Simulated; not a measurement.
# Nb2P2S2, LDA with spin-orbit coupling: a self-consistent calculation at fixed positions

Program: an electronic-structure code (development build), plane waves with its own PAW datasets. The cell matches entry 4343765 of the Crystallography Open Database, at 1.036 times its volume per atom.

## Input

Lengths are in Å, energies in eV and positions fractional. Keys for the starting density, mixing and convergence are left out.

```yaml
crystal:
  lattice:
    - [0.0, 0.0, 4.780438]
    - [3.478338, 0.0, 0.0]
    - [1.739169, 6.009693, -2.390219]
  atoms:
    - { symbol: Nb, position: [0.6232, 0.8768, 0.2464], spin: 1, spin_axis: [0.25968, 0.89733, -0.35689] }
    - { symbol: Nb, position: [0.3768, 0.1232, 0.7536], spin: 1, spin_axis: [0.25968, 0.89733, -0.35689] }
    - { symbol: P, position: [0.235, 0.5, 0.0] }
    - { symbol: P, position: [0.765, 0.5, 0.0] }
    - { symbol: S, position: [0.212, 0.788, 0.424] }
    - { symbol: S, position: [0.788, 0.212, 0.576] }
kpoints:
  mp_grid: { grid: [4, 5, 3], shift: [0.0, 0.5, 0.5] }
magnetization:
  noncollinear: true
  spin_orbit: true
scf:
  occupations: { method: fermi_dirac, width: 0.1241 }
hamiltonian:
  pseudopotentials: { kind: paw_fr }
  xc: lda
basis:
  ecutwfc: 420
```

## Result

- Free energy: -12083.7630 eV per cell, -2013.9605 eV per atom (its zero depends on the PAW datasets)
- Energy extrapolated to zero smearing: -12083.6783 eV per cell
- Valence electrons: 48
- k-points at the start of the run: 31
- Spin: spinor wavefunctions, with every site's spin moment under 0.01 μB

Electrons near each atom are the smooth valence density's integral over a sphere (radii in Å: Nb 1.40, P 1.39, S 1.32). The spheres may overlap, only waves up to 11 Å⁻¹ are summed, and the values aren't ionic charges.

| Atom | Electrons |
|---|---|
| Nb 1 | 11.39 |
| Nb 2 | 11.39 |
| P 3 | 4.83 |
| P 4 | 4.83 |
| S 5 | 5.38 |
| S 6 | 5.38 |

Long-wave Fourier components of the smooth valence density, as its integral over the cell times exp(-iG·r), in electrons:

| h k l | d, Å | Re | Im |
|---|---|---|---|
| 0 0 1 | 6.010 | -0.44 | 0.00 |
| 1 0 0 | 4.442 | -10.9 | 0.00 |
| 1 0 -1 | 4.442 | -10.9 | 0.00 |
| 0 1 0 | 3.341 | 7.91 | 0.00 |
| 0 1 1 | 3.341 | 7.91 | 0.00 |
| 1 0 1 | 3.071 | 6.07 | 0.00 |
| 1 0 -2 | 3.071 | 6.07 | 0.00 |
| 0 0 2 | 3.005 | -6.87 | 0.00 |
| 1 1 0 | 2.813 | -8.17 | 0.00 |
| 1 -1 -1 | 2.813 | -8.17 | 0.00 |
| 0 1 2 | 2.627 | -12.8 | 0.00 |
| 0 1 -1 | 2.627 | -12.8 | 0.00 |
| 1 1 1 | 2.547 | -3.76 | 0.00 |
| 1 1 -1 | 2.547 | -3.76 | 0.00 |

This state isn't known to be the ground state.
